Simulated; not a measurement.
# Tm2Ni2Sb2Pd2ScGa, r2SCAN: a self-consistent calculation at fixed positions

Program: an electronic-structure code (development build), plane waves with its own PAW datasets. The cell is a stack of two films. It was generated, and needn't be a real material.

## Input

Lengths are in Å, energies in eV and positions fractional. Keys for the starting density, mixing and convergence are left out.

```yaml
crystal:
  lattice:
    - [4.494571, 0.0183, -0.023533]
    - [2.263134, 3.919006, -0.016732]
    - [-0.061702, -0.015033, 11.825978]
  atoms:
    - { symbol: Tm, position: [0.616513, 0.16416, 0.047015] }
    - { symbol: Tm, position: [0.94577, 0.498683, 0.352437] }
    - { symbol: Ni, position: [0.591896, 0.169659, 0.259251] }
    - { symbol: Ni, position: [0.962445, 0.490523, 0.567439] }
    - { symbol: Sb, position: [0.276745, 0.838204, 0.183387] }
    - { symbol: Sb, position: [0.616172, 0.149951, 0.494425] }
    - { symbol: Pd, position: [0.462409, 0.498184, 0.751622] }
    - { symbol: Pd, position: [0.141549, 0.189063, 0.912085] }
    - { symbol: Sc, position: [0.760195, 0.878622, 0.832039] }
    - { symbol: Ga, position: [0.173544, 0.134083, 0.671363] }
kpoints:
  mp_grid: { grid: [5, 5, 2], shift: [0.5, 0.0, 0.0] }
magnetization:
  spin_polarized: false
scf:
  occupations: { method: fermi_dirac, width: 0.015 }
  lower_state_search: standard
hamiltonian:
  pseudopotentials: { kind: paw }
  xc: r2scan
basis:
  ecutwfc: 500
```

## Result

- Free energy: -70437.5107 eV per cell, -7043.7511 eV per atom (its zero depends on the PAW datasets)
- Energy extrapolated to zero smearing: -70437.4908 eV per cell
- Valence electrons: 172
- k-points at the start of the run: 26
- Spin: not polarised

Electrons near each atom are the smooth valence density's integral over a sphere (radii in Å: Tm 1.40, Ni 1.38, Sb 1.40, Pd 1.40, Sc 1.40, Ga 1.40). The spheres may overlap, only waves up to 11 Å⁻¹ are summed, and the values aren't ionic charges.

| Atom | Electrons |
|---|---|
| Tm 1 | 21.09 |
| Tm 2 | 20.96 |
| Ni 3 | 17.74 |
| Ni 4 | 18.15 |
| Sb 5 | 13.26 |
| Sb 6 | 13.18 |
| Pd 7 | 17.30 |
| Pd 8 | 17.38 |
| Sc 9 | 9.59 |
| Ga 10 | 12.80 |

Long-wave Fourier components of the smooth valence density, as its integral over the cell times exp(-iG·r), in electrons:

| h k l | d, Å | Re | Im |
|---|---|---|---|
| 0 0 1 | 11.825 | -3.46 | -1.46 |
| 0 0 2 | 5.913 | -10.0 | 1.87 |
| 0 0 3 | 3.942 | 6.28 | 10.4 |
| 1 1 0 | 3.910 | -19.5 | 13.2 |
| 0 1 0 | 3.910 | -0.94 | -44.8 |
| 1 0 0 | 3.883 | -3.69 | 10.7 |
| 1 1 -1 | 3.724 | 4.90 | 6.86 |
| 0 1 -1 | 3.715 | 32.6 | 2.14 |
| 0 1 1 | 3.709 | 31.5 | -12.8 |
| 1 1 1 | 3.701 | 39.4 | 7.81 |
| 1 0 -1 | 3.698 | -38.6 | -14.9 |
| 1 0 1 | 3.681 | -6.96 | -1.38 |
| 1 1 -2 | 3.277 | -19.7 | 23.8 |
| 0 1 -2 | 3.265 | 6.21 | -6.80 |

This state isn't known to be the ground state.
